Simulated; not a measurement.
# Rh2Na6, r2SCAN: a self-consistent calculation at fixed positions

Program: an electronic-structure code (development build), plane waves with its own PAW datasets. The cell is a known structure type with other elements put in, at an estimated volume. It was generated, and needn't be a real material.

## Input

Lengths are in Å, energies in eV and positions fractional. Keys for the starting density, mixing and convergence are left out.

```yaml
crystal:
  lattice:
    - [3.398301, 0.0, 0.0]
    - [1.699151, -4.849743, 0.0]
    - [0.0, 0.0, -8.949799]
  atoms:
    - { symbol: Rh, position: [0.2357, 0.5286, 0.636] }
    - { symbol: Rh, position: [0.7643, 0.4714, 0.136] }
    - { symbol: Na, position: [0.636, 0.728, 0.419] }
    - { symbol: Na, position: [0.364, 0.272, 0.919] }
    - { symbol: Na, position: [0.9507, 0.0986, 0.642] }
    - { symbol: Na, position: [0.0493, 0.9014, 0.142] }
    - { symbol: Na, position: [0.6329, 0.7342, 0.841] }
    - { symbol: Na, position: [0.3671, 0.2658, 0.341] }
kpoints:
  mp_grid: { grid: [6, 4, 2], shift: [0.5, 0.0, 0.0] }
magnetization:
  spin_polarized: false
scf:
  occupations: { method: methfessel_paxton, width: 0.0475 }
  lower_state_search: "off"
hamiltonian:
  pseudopotentials: { kind: paw }
  xc: r2scan
basis:
  ecutwfc: 500
```

## Result

- Free energy: -21758.0037 eV per cell, -2719.7505 eV per atom (its zero depends on the PAW datasets)
- Energy extrapolated to zero smearing: -21758.0033 eV per cell
- Valence electrons: 88
- k-points at the start of the run: 24
- Spin: not polarised

Electrons near each atom are the smooth valence density's integral over a sphere (radii in Å: Rh 1.40, Na 1.40). The spheres may overlap, only waves up to 11 Å⁻¹ are summed, and the values aren't ionic charges.

| Atom | Electrons |
|---|---|
| Rh 1 | 16.22 |
| Rh 2 | 16.22 |
| Na 3 | 8.49 |
| Na 4 | 8.49 |
| Na 5 | 8.53 |
| Na 6 | 8.53 |
| Na 7 | 8.51 |
| Na 8 | 8.51 |

Long-wave Fourier components of the smooth valence density, as its integral over the cell times exp(-iG·r), in electrons:

| h k l | d, Å | Re | Im |
|---|---|---|---|
| 0 1 0 | 4.850 | -19.3 | 0.00 |
| 0 0 2 | 4.475 | -5.38 | -15.7 |
| 0 1 1 | 4.264 | -2.20 | -2.62 |
| 0 1 -1 | 4.264 | 2.20 | -2.62 |
| 0 1 2 | 3.289 | 0.35 | 8.65 |
| 0 1 -2 | 3.289 | 0.35 | -8.65 |
| 1 0 0 | 3.207 | -3.02 | 0.00 |
| 1 1 0 | 3.207 | -3.03 | 0.00 |
| 1 0 1 | 3.019 | 9.77 | 8.23 |
| 1 0 -1 | 3.019 | -9.77 | 8.23 |
| 1 1 1 | 3.019 | -9.76 | -8.22 |
| 1 1 -1 | 3.019 | 9.76 | -8.22 |
| 1 0 2 | 2.607 | -3.59 | -27.9 |
| 1 0 -2 | 2.607 | -3.59 | 27.9 |

This state isn't known to be the ground state.
